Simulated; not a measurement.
# Pd4Hg4, PBE: a self-consistent calculation at fixed positions

Program: an electronic-structure code (development build), plane waves with its own PAW datasets. The cell is a known structure type with other elements put in, then strained and with its atoms displaced. It was generated, and needn't be a real material.

## Input

Lengths are in Å, energies in eV and positions fractional. Keys for the starting density, mixing and convergence are left out.

```yaml
crystal:
  lattice:
    - [3.436889, 4.421476, 0.030176]
    - [3.210093, -4.234044, -0.062064]
    - [-1.595619, -0.101938, -5.08404]
  atoms:
    - { symbol: Pd, position: [0.969133, 0.968346, 0.49479] }
    - { symbol: Pd, position: [0.558342, 0.539769, 0.46151] }
    - { symbol: Pd, position: [0.198455, 0.676801, 0.133774] }
    - { symbol: Pd, position: [0.661254, 0.205305, 0.139842] }
    - { symbol: Hg, position: [0.14433, 0.153942, 0.014885] }
    - { symbol: Hg, position: [0.626775, 0.664263, 0.059226] }
    - { symbol: Hg, position: [0.500543, 0.052765, 0.563707] }
    - { symbol: Hg, position: [0.057522, 0.500474, 0.577577] }
kpoints:
  mp_grid: { grid: [4, 4, 4], shift: [0.5, 0.0, 0.0] }
magnetization:
  spin_polarized: false
scf:
  occupations: { method: fermi_dirac }
  lower_state_search: "off"
hamiltonian:
  pseudopotentials: { kind: paw }
  xc: pbe
basis:
  ecutwfc: 420
```

## Result

- Free energy: -83144.4904 eV per cell, -10393.0613 eV per atom (its zero depends on the PAW datasets)
- Energy extrapolated to zero smearing: -83144.4415 eV per cell
- Valence electrons: 152
- k-points at the start of the run: 32
- Spin: not polarised

Electrons near each atom are the smooth valence density's integral over a sphere (radii in Å: Pd 1.40, Hg 1.40). The spheres may overlap, only waves up to 11 Å⁻¹ are summed, and the values aren't ionic charges.

| Atom | Electrons |
|---|---|
| Pd 1 | 17.36 |
| Pd 2 | 17.53 |
| Pd 3 | 17.39 |
| Pd 4 | 17.39 |
| Hg 5 | 18.64 |
| Hg 6 | 18.86 |
| Hg 7 | 18.67 |
| Hg 8 | 18.65 |

Long-wave Fourier components of the smooth valence density, as its integral over the cell times exp(-iG·r), in electrons:

| h k l | d, Å | Re | Im |
|---|---|---|---|
| 1 0 0 | 5.230 | -5.00 | -0.15 |
| 0 0 1 | 5.091 | -8.14 | -20.7 |
| 0 1 0 | 5.008 | -2.36 | 1.01 |
| 1 -1 0 | 4.322 | 1.95 | 1.30 |
| 1 0 -1 | 4.228 | -7.98 | -15.1 |
| 0 1 -1 | 4.040 | -6.09 | -7.13 |
| 1 -1 -1 | 3.331 | 8.94 | 5.77 |
| 1 -1 1 | 3.259 | 6.74 | 2.23 |
| 1 0 1 | 3.256 | 3.41 | 2.49 |
| 0 1 1 | 3.234 | 4.06 | 2.47 |
| 1 1 0 | 3.173 | 6.18 | -0.89 |
| 1 1 -1 | 3.139 | 2.97 | 5.80 |
| 2 -1 0 | 2.670 | 7.03 | 18.7 |
| 2 0 0 | 2.615 | 20.7 | -47.4 |

This state isn't known to be the ground state.
